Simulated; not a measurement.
# PBaFe2O5, r2SCAN: a self-consistent calculation at fixed positions

Program: an electronic-structure code (development build), plane waves with its own PAW datasets. The cell is a known structure type with other elements put in, at an estimated volume. It was generated, and needn't be a real material.

## Input

Lengths are in Å, energies in eV and positions fractional. Keys for the starting density, mixing and convergence are left out.

```yaml
crystal:
  lattice:
    - [3.800083, 0.0, 0.0]
    - [0.0, 3.785933, 0.0]
    - [0.0, 0.0, 7.314683]
  atoms:
    - { symbol: P, position: [0.0, 0.0, 0.5] }
    - { symbol: Ba, position: [0.0, 0.0, 0.0] }
    - { symbol: Fe, position: [0.5, 0.5, 0.26414] }
    - { symbol: Fe, position: [0.5, 0.5, 0.73586] }
    - { symbol: O, position: [0.5, 0.5, 0.0] }
    - { symbol: O, position: [0.5, 0.0, 0.314] }
    - { symbol: O, position: [0.5, 0.0, 0.686] }
    - { symbol: O, position: [0.0, 0.5, 0.3125] }
    - { symbol: O, position: [0.0, 0.5, 0.6875] }
kpoints:
  mp_grid: { grid: [5, 5, 3], shift: [0.0, 0.0, 0.0] }
magnetization:
  spin_polarized: false
scf:
  occupations: { method: gaussian, width: 0.1888 }
  lower_state_search: "off"
hamiltonian:
  pseudopotentials: { kind: paw }
  xc: r2scan
basis:
  ecutwfc: 500
```

## Result

- Free energy: -18535.2194 eV per cell, -2059.4688 eV per atom (its zero depends on the PAW datasets)
- Energy extrapolated to zero smearing: -18535.1478 eV per cell
- Valence electrons: 77
- k-points at the start of the run: 18
- Spin: not polarised

Electrons near each atom are the smooth valence density's integral over a sphere (radii in Å: P 1.39, Ba 1.40, Fe 1.40, O 0.95). The spheres may overlap, only waves up to 11 Å⁻¹ are summed, and the values aren't ionic charges.

| Atom | Electrons |
|---|---|
| P 1 | 3.87 |
| Ba 2 | 7.44 |
| Fe 3 | 16.52 |
| Fe 4 | 16.52 |
| O 5 | 5.74 |
| O 6 | 5.66 |
| O 7 | 5.66 |
| O 8 | 5.66 |
| O 9 | 5.66 |

Long-wave Fourier components of the smooth valence density, as its integral over the cell times exp(-iG·r), in electrons:

| h k l | d, Å | Re | Im |
|---|---|---|---|
| 0 0 1 | 7.315 | -1.70 | 0.00 |
| 1 0 0 | 3.800 | -23.1 | 0.00 |
| 0 1 0 | 3.786 | -23.1 | 0.00 |
| 0 0 2 | 3.657 | -26.6 | 0.00 |
| 1 0 1 | 3.372 | -0.47 | 0.00 |
| 1 0 -1 | 3.372 | -0.47 | 0.00 |
| 0 1 1 | 3.362 | -0.65 | 0.00 |
| 0 1 -1 | 3.362 | -0.65 | 0.00 |
| 1 1 0 | 2.682 | 12.7 | 0.00 |
| 1 -1 0 | 2.682 | 12.7 | 0.00 |
| 1 0 2 | 2.635 | 20.2 | 0.00 |
| 1 0 -2 | 2.635 | 20.2 | 0.00 |
| 0 1 2 | 2.630 | 20.4 | 0.00 |
| 0 1 -2 | 2.630 | 20.4 | 0.00 |

This state isn't known to be the ground state.
